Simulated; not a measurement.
# La2Cd2Hg2O4ISm, PBE: a self-consistent calculation at fixed positions

Program: an electronic-structure code (development build), plane waves with its own PAW datasets. The cell is a stack of two films. It was generated, and needn't be a real material.

## Input

Lengths are in Å, energies in eV and positions fractional. Keys for the starting density, mixing and convergence are left out.

```yaml
crystal:
  lattice:
    - [4.006422, -0.001606, 0.019257]
    - [0.001583, -3.810518, 0.005135]
    - [0.084876, -0.022964, 17.375486]
  atoms:
    - { symbol: La, position: [0.867532, 0.887203, 0.164205] }
    - { symbol: La, position: [0.851676, 0.895755, 0.396726] }
    - { symbol: Cd, position: [0.32926, 0.430809, 0.060272] }
    - { symbol: Cd, position: [0.349917, 0.332158, 0.277286] }
    - { symbol: Hg, position: [0.342431, 0.453013, 0.753037] }
    - { symbol: Hg, position: [0.369662, 0.358504, 0.50681] }
    - { symbol: O, position: [0.72258, 0.423698, 0.820061] }
    - { symbol: O, position: [0.359611, 0.934191, 0.820733] }
    - { symbol: O, position: [0.803924, 0.443315, 0.979041] }
    - { symbol: O, position: [0.250841, 0.940378, 0.979617] }
    - { symbol: I, position: [0.86453, 0.966236, 0.616023] }
    - { symbol: Sm, position: [0.834768, 0.939447, 0.897388] }
kpoints:
  mp_grid: { grid: [5, 5, 1], shift: [0.0, 0.0, 0.5] }
magnetization:
  spin_polarized: false
scf:
  occupations: { method: fermi_dirac }
  lower_state_search: "off"
hamiltonian:
  pseudopotentials: { kind: paw }
  xc: pbe
basis:
  ecutwfc: 420
```

## Result

- Free energy: -74658.5456 eV per cell, -6221.5455 eV per atom (its zero depends on the PAW datasets)
- Energy extrapolated to zero smearing: -74658.1293 eV per cell
- Valence electrons: 159
- k-points at the start of the run: 13
- Spin: not polarised

Electrons near each atom are the smooth valence density's integral over a sphere (radii in Å: La 1.40, Cd 1.40, Hg 1.40, O 0.95, I 1.40, Sm 1.40). The spheres may overlap, only waves up to 11 Å⁻¹ are summed, and the values aren't ionic charges.

| Atom | Electrons |
|---|---|
| La 1 | 8.18 |
| La 2 | 8.18 |
| Cd 3 | 18.72 |
| Cd 4 | 18.78 |
| Hg 5 | 18.70 |
| Hg 6 | 18.56 |
| O 7 | 5.64 |
| O 8 | 5.57 |
| O 9 | 5.51 |
| O 10 | 5.52 |
| I 11 | 15.04 |
| Sm 12 | 13.72 |

Long-wave Fourier components of the smooth valence density, as its integral over the cell times exp(-iG·r), in electrons:

| h k l | d, Å | Re | Im |
|---|---|---|---|
| 0 0 1 | 17.375 | 9.66 | 11.1 |
| 0 0 2 | 8.687 | 3.64 | 3.63 |
| 0 0 3 | 5.792 | -3.79 | 2.20 |
| 0 0 4 | 4.344 | 20.4 | -23.5 |
| 1 0 0 | 4.006 | -16.7 | -21.7 |
| 1 0 1 | 3.912 | -8.74 | 2.25 |
| 1 0 -1 | 3.896 | 13.1 | -3.76 |
| 0 1 0 | 3.811 | -14.7 | -22.5 |
| 0 1 1 | 3.724 | -14.4 | 13.7 |
| 0 1 -1 | 3.720 | 4.62 | 1.99 |
| 1 0 2 | 3.651 | 0.18 | 2.17 |
| 1 0 -2 | 3.625 | 13.3 | 8.10 |
| 0 1 2 | 3.493 | 2.96 | 7.07 |
| 0 1 -2 | 3.486 | 6.36 | -3.64 |

This state isn't known to be the ground state.
